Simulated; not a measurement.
# BCu, PBEsol: a self-consistent calculation at fixed positions

Program: an electronic-structure code (development build), plane waves with its own PAW datasets. The cell is a known structure type with other elements put in, at an estimated volume. It was generated, and needn't be a real material.

## Input

Lengths are in Å, energies in eV and positions fractional. Keys for the starting density, mixing and convergence are left out.

```yaml
crystal:
  lattice:
    - [0.0, 2.0500748, 2.0500748]
    - [2.0500748, 0.0, 2.0500748]
    - [2.0500748, 2.0500748, 0.0]
  atoms:
    - { symbol: B, position: [0.0, 0.0, 0.0] }
    - { symbol: Cu, position: [0.5, 0.5, 0.5] }
kpoints:
  mp_grid: { grid: [7, 7, 7], shift: [0.0, 0.0, 0.0] }
magnetization:
  spin_polarized: false
scf:
  occupations: { method: fermi_dirac, width: 0.0563 }
  lower_state_search: "off"
hamiltonian:
  pseudopotentials: { kind: paw }
  xc: pbesol
basis:
  ecutwfc: 420
```

## Result

- Free energy: -6739.3066 eV per cell, -3369.6533 eV per atom (its zero depends on the PAW datasets)
- Energy extrapolated to zero smearing: -6739.3047 eV per cell
- Valence electrons: 22
- k-points at the start of the run: 20
- Spin: not polarised

Electrons near each atom are the smooth valence density's integral over a sphere (radii in Å: B 1.15, Cu 1.40). The spheres may overlap, only waves up to 11 Å⁻¹ are summed, and the values aren't ionic charges.

| Atom | Electrons |
|---|---|
| B 1 | 3.13 |
| Cu 2 | 19.51 |

Long-wave Fourier components of the smooth valence density, as its integral over the cell times exp(-iG·r), in electrons:

| h k l | d, Å | Re | Im |
|---|---|---|---|
| 0 0 1 | 2.367 | -11.9 | 0.00 |
| 0 1 0 | 2.367 | -11.9 | 0.00 |
| 1 0 0 | 2.367 | -11.9 | 0.00 |
| 1 1 1 | 2.367 | -11.9 | 0.00 |
| 0 1 1 | 2.050 | 12.0 | 0.00 |
| 1 0 1 | 2.050 | 12.0 | 0.00 |
| 1 1 0 | 2.050 | 12.0 | 0.00 |
| 0 1 -1 | 1.450 | 8.19 | 0.00 |
| 1 0 -1 | 1.450 | 8.19 | 0.00 |
| 1 1 2 | 1.450 | 8.19 | 0.00 |
| 1 2 1 | 1.450 | 8.19 | 0.00 |
| 1 -1 0 | 1.450 | 8.19 | 0.00 |
| 2 1 1 | 1.450 | 8.19 | 0.00 |
| 0 1 2 | 1.236 | -6.55 | 0.00 |

This state isn't known to be the ground state.
